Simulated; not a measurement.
# CuRh, a composed functional: a self-consistent calculation at fixed positions

Program: an electronic-structure code (development build), plane waves with its own PAW datasets. The system is an isolated atom, molecule or cluster in a periodic box.

## Input

Lengths are in Å, energies in eV and positions fractional. Keys for the starting density, mixing and convergence are left out.

```yaml
crystal:
  lattice:
    - [11.753272, 0.0, 0.0]
    - [0.0, 9.241606, 0.0]
    - [0.0, 0.0, 10.685062]
  atoms:
    - { symbol: Cu, position: [0.587273253, 0.515945245, 0.424570524], spin: 1.0 }
    - { symbol: Rh, position: [0.412726747, 0.484054755, 0.575429476], spin: 3.0 }
kpoints:
  mp_grid: { grid: [1, 1, 1], shift: [0, 0, 0] }
magnetization:
  spin_polarized: true
scf:
  occupations: { method: fermi_dirac }
hamiltonian:
  pseudopotentials: { kind: paw }
  xc:
    exchange: pbe
    correlation: pbe
    exx: { coeff: 0.13, omega: 0.225 }
basis:
  ecutwfc: 420
```

## Result

- Free energy: -13022.0016 eV per cell, -6511.0008 eV per atom (its zero depends on the PAW datasets)
- Energy extrapolated to zero smearing: -13022.0013 eV per cell
- Valence electrons: 36
- k-points at the start of the run: 1
- Spin: collinear
- Total spin moment of the cell: about 2.0 μB

Electrons near each atom are the smooth valence density's integral over a sphere (radii in Å: Cu 1.40, Rh 1.40). The spheres may overlap, only waves up to 11 Å⁻¹ are summed, and the values aren't ionic charges. The spin moments are the program's own, from other spheres that don't overlap.

| Atom | Electrons | Spin moment, μB |
|---|---|---|
| Cu 1 | 18.04 | 0.01 |
| Rh 2 | 15.68 | 1.58 |

Long-wave Fourier components of the smooth valence density, as its integral over the cell times exp(-iG·r), in electrons:

| h k l | d, Å | Re | Im |
|---|---|---|---|
| 1 0 0 | 11.753 | -30.0 | 1.19 |
| 0 0 1 | 10.685 | -31.0 | -1.05 |
| 0 1 0 | 9.242 | -34.3 | 0.23 |
| 1 0 1 | 7.906 | 33.8 | -0.18 |
| 1 0 -1 | 7.906 | 17.9 | -2.15 |
| 1 1 0 | 7.265 | 26.8 | -1.52 |
| 1 -1 0 | 7.265 | 30.3 | -1.09 |
| 0 1 1 | 6.990 | 31.1 | 0.92 |
| 0 1 -1 | 6.990 | 28.1 | -1.38 |
| 1 1 1 | 6.008 | -32.0 | 0.46 |
| 1 1 -1 | 6.008 | -14.4 | 2.48 |
| 1 -1 1 | 6.008 | -32.5 | -0.07 |
| 1 -1 -1 | 6.008 | -19.8 | 2.16 |
| 2 0 0 | 5.877 | 15.0 | -2.46 |

This state isn't known to be the ground state.
